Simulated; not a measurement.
# NiRh2S4, r2SCAN: a self-consistent calculation at fixed positions

Program: an electronic-structure code (development build), plane waves with its own PAW datasets. The cell is a known structure type with other elements put in, then strained and with its atoms displaced. It was generated, and needn't be a real material.

## Input

Lengths are in Å, energies in eV and positions fractional. Keys for the starting density, mixing and convergence are left out.

```yaml
crystal:
  lattice:
    - [-0.002457, 3.43635, 0.006213]
    - [5.933427, -0.00423, 0.000139]
    - [-2.767904, 1.710923, -5.111163]
  atoms:
    - { symbol: Ni, position: [0.972271, 0.016531, 0.001881] }
    - { symbol: Rh, position: [0.246004, 0.719427, 0.429952] }
    - { symbol: Rh, position: [0.686139, 0.268789, 0.535555] }
    - { symbol: S, position: [0.339487, 0.973808, 0.273494] }
    - { symbol: S, position: [0.634948, 0.038407, 0.732611] }
    - { symbol: S, position: [0.896791, 0.486675, 0.243323] }
    - { symbol: S, position: [0.104481, 0.516849, 0.747478] }
kpoints:
  mp_grid: { grid: [6, 4, 4], shift: [0.5, 0.5, 0.5] }
magnetization:
  spin_polarized: false
scf:
  occupations: { method: fermi_dirac }
  lower_state_search: "off"
hamiltonian:
  pseudopotentials: { kind: paw }
  xc: r2scan
basis:
  ecutwfc: 500
```

## Result

- Free energy: -22300.4934 eV per cell, -3185.7848 eV per atom (its zero depends on the PAW datasets)
- Energy extrapolated to zero smearing: -22300.4270 eV per cell
- Valence electrons: 76
- k-points at the start of the run: 48
- Spin: not polarised

Electrons near each atom are the smooth valence density's integral over a sphere (radii in Å: Ni 1.38, Rh 1.40, S 1.32). The spheres may overlap, only waves up to 11 Å⁻¹ are summed, and the values aren't ionic charges.

| Atom | Electrons |
|---|---|
| Ni 1 | 17.64 |
| Rh 2 | 17.03 |
| Rh 3 | 16.92 |
| S 4 | 5.80 |
| S 5 | 5.65 |
| S 6 | 5.88 |
| S 7 | 5.60 |

Long-wave Fourier components of the smooth valence density, as its integral over the cell times exp(-iG·r), in electrons:

| h k l | d, Å | Re | Im |
|---|---|---|---|
| 0 1 0 | 5.219 | 11.5 | -2.09 |
| 0 0 1 | 5.114 | -11.6 | -3.05 |
| 0 1 -1 | 5.045 | 8.85 | -1.07 |
| 1 0 0 | 3.261 | 10.9 | 1.25 |
| 1 0 1 | 3.254 | 10.2 | 1.08 |
| 0 1 1 | 3.007 | 23.3 | -0.14 |
| 1 -1 1 | 2.975 | 27.8 | 9.19 |
| 1 1 0 | 2.971 | 28.2 | 6.19 |
| 0 2 -1 | 2.964 | 31.0 | -3.17 |
| 0 1 -2 | 2.907 | 23.8 | -3.27 |
| 0 2 0 | 2.609 | 1.96 | -4.34 |
| 1 -1 0 | 2.597 | -11.4 | 0.01 |
| 1 1 1 | 2.588 | -9.95 | -5.69 |
| 0 0 2 | 2.557 | 19.3 | 2.75 |

This state isn't known to be the ground state.
